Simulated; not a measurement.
# PrO3Ba, PBE +U with spin-orbit coupling: a self-consistent calculation at fixed positions

Program: an electronic-structure code (development build), plane waves with its own PAW datasets. The cell is a known structure type with other elements put in, at an estimated volume. It was generated, and needn't be a real material.

## Input

Lengths are in Å, energies in eV and positions fractional. Keys for the starting density, mixing and convergence are left out.

```yaml
crystal:
  lattice:
    - [4.52134555, 0.0, 0.0]
    - [0.0, 4.52134555, 0.0]
    - [0.0, 0.0, 4.52134555]
  atoms:
    - { symbol: Pr, position: [0.0, 0.0, 0.0] }
    - { symbol: O, position: [0.5, 0.0, 0.0] }
    - { symbol: O, position: [0.0, 0.5, 0.0] }
    - { symbol: O, position: [0.0, 0.0, 0.5] }
    - { symbol: Ba, position: [0.5, 0.5, 0.5] }
kpoints:
  mp_grid: { grid: [4, 4, 4], shift: [0.5, 0.5, 0.5] }
magnetization:
  noncollinear: true
  spin_orbit: true
scf:
  occupations: { method: fermi_dirac }
hamiltonian:
  pseudopotentials: { kind: paw_fr }
  xc: pbe
  hubbard:
    projectors: all-electron-ortho-atomic
    sites: [{ species: Pr, l: f, u_eff: 4.51 }]
    double_counting: amf
basis:
  ecutwfc: 420
```

## Result

- Free energy: -14606.2459 eV per cell, -2921.2492 eV per atom (its zero depends on the PAW datasets)
- Energy extrapolated to zero smearing: -14606.2078 eV per cell
- Valence electrons: 41
- k-points at the start of the run: 32 (the crystal's symmetry wasn't imposed)
- Spin: spinor wavefunctions, with every site's spin moment under 0.01 μB

Electrons near each atom are the smooth valence density's integral over a sphere (radii in Å: Pr 1.40, O 0.95, Ba 1.40). The spheres may overlap, only waves up to 11 Å⁻¹ are summed, and the values aren't ionic charges.

| Atom | Electrons |
|---|---|
| Pr 1 | 10.67 |
| O 2 | 5.61 |
| O 3 | 5.60 |
| O 4 | 5.60 |
| Ba 5 | 7.28 |

Eigenvalues of the Hubbard occupation matrices (spin and orbital together):

- Pr 1 4f: 0.01 0.01 0.03 0.03 0.03 0.03 0.04 0.04 0.08 0.08 0.10 0.10 0.76 0.76

Long-wave Fourier components of the smooth valence density, as the integral over the cell of the density times exp(-iG·r), in electrons:

| h k l | d, Å | Re | Im |
|---|---|---|---|
| 0 0 1 | 4.521 | 8.18 | 0.00 |
| 0 1 0 | 4.521 | 8.18 | 0.00 |
| 1 0 0 | 4.521 | 8.15 | 0.00 |
| 0 1 1 | 3.197 | 5.19 | 0.00 |
| 0 1 -1 | 3.197 | 5.18 | 0.00 |
| 1 0 1 | 3.197 | 5.16 | 0.00 |
| 1 0 -1 | 3.197 | 5.17 | 0.00 |
| 1 1 0 | 3.197 | 5.16 | 0.00 |
| 1 -1 0 | 3.197 | 5.17 | 0.00 |
| 1 1 1 | 2.610 | -10.3 | 0.00 |
| 1 1 -1 | 2.610 | -10.3 | 0.00 |
| 1 -1 1 | 2.610 | -10.3 | 0.00 |
| 1 -1 -1 | 2.610 | -10.3 | 0.00 |
| 0 0 2 | 2.261 | 15.6 | 0.00 |

A later search on this cell and these settings reached a lower state, so the state above isn't the ground state. An open f shell has many self-consistent states, and a run often ends in a higher one.
